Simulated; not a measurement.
# Bi2S2O6, LDA with spin-orbit coupling: a self-consistent calculation at fixed positions

Program: an electronic-structure code (development build), plane waves with its own PAW datasets. The cell is a known structure type with other elements put in, then strained and with its atoms displaced. It was generated, and needn't be a real material.

## Input

Lengths are in Å, energies in eV and positions fractional. Keys for the starting density, mixing and convergence are left out.

```yaml
crystal:
  lattice:
    - [4.538616, 0.008337, -0.027406]
    - [0.010117, 5.537429, -0.009869]
    - [-1.925612, -0.014849, 6.409399]
  atoms:
    - { symbol: Bi, position: [0.628464, 0.239945, 0.300074] }
    - { symbol: Bi, position: [0.371465, 0.746591, 0.708228] }
    - { symbol: S, position: [0.081837, 0.752257, 0.165935] }
    - { symbol: S, position: [0.910602, 0.253399, 0.838497] }
    - { symbol: O, position: [0.697392, 0.745979, 0.115591] }
    - { symbol: O, position: [0.308132, 0.259055, 0.875853] }
    - { symbol: O, position: [0.192887, 0.512617, 0.338146] }
    - { symbol: O, position: [0.816352, 0.015776, 0.672124] }
    - { symbol: O, position: [0.796437, 0.4856, 0.666301] }
    - { symbol: O, position: [0.185954, 0.991781, 0.330198] }
kpoints:
  mp_grid: { grid: [4, 3, 3], shift: [0.5, 0.0, 0.5] }
magnetization:
  noncollinear: true
  spin_orbit: true
scf:
  occupations: { method: gaussian, width: 0.0302 }
hamiltonian:
  pseudopotentials: { kind: paw_fr }
  xc: lda
basis:
  ecutwfc: 420
```

## Result

- Free energy: -29314.3478 eV per cell, -2931.4348 eV per atom (its zero depends on the PAW datasets)
- Energy extrapolated to zero smearing: -29314.3466 eV per cell
- Valence electrons: 78
- k-points at the start of the run: 18
- Spin: spinor wavefunctions, with every site's spin moment under 0.01 μB

Electrons near each atom are the smooth valence density's integral over a sphere (radii in Å: Bi 1.40, S 1.32, O 0.95). The spheres may overlap, only waves up to 11 Å⁻¹ are summed, and the values aren't ionic charges.

| Atom | Electrons |
|---|---|
| Bi 1 | 12.56 |
| Bi 2 | 12.55 |
| S 3 | 6.33 |
| S 4 | 6.23 |
| O 5 | 5.60 |
| O 6 | 5.54 |
| O 7 | 5.58 |
| O 8 | 5.61 |
| O 9 | 5.61 |
| O 10 | 5.61 |

Long-wave Fourier components of the smooth valence density, as its integral over the cell times exp(-iG·r), in electrons:

| h k l | d, Å | Re | Im |
|---|---|---|---|
| 0 0 1 | 6.398 | -5.16 | 0.46 |
| 0 1 0 | 5.537 | 0.00 | -0.30 |
| 1 0 0 | 4.339 | -4.36 | 0.27 |
| 1 0 -1 | 4.210 | -0.16 | 0.68 |
| 0 1 -1 | 4.194 | 5.14 | 1.84 |
| 0 1 1 | 4.180 | -5.29 | -0.34 |
| 1 1 0 | 3.419 | 8.88 | 0.63 |
| 1 -1 0 | 3.411 | -7.64 | 0.36 |
| 1 1 -1 | 3.359 | -23.2 | -1.32 |
| 1 -1 -1 | 3.344 | 22.8 | -0.33 |
| 0 0 2 | 3.199 | -25.0 | 1.00 |
| 1 0 1 | 3.183 | 0.46 | -0.39 |
| 1 0 -2 | 3.035 | -10.1 | 0.82 |
| 0 1 -2 | 2.774 | -19.4 | -0.03 |

This state isn't known to be the ground state.
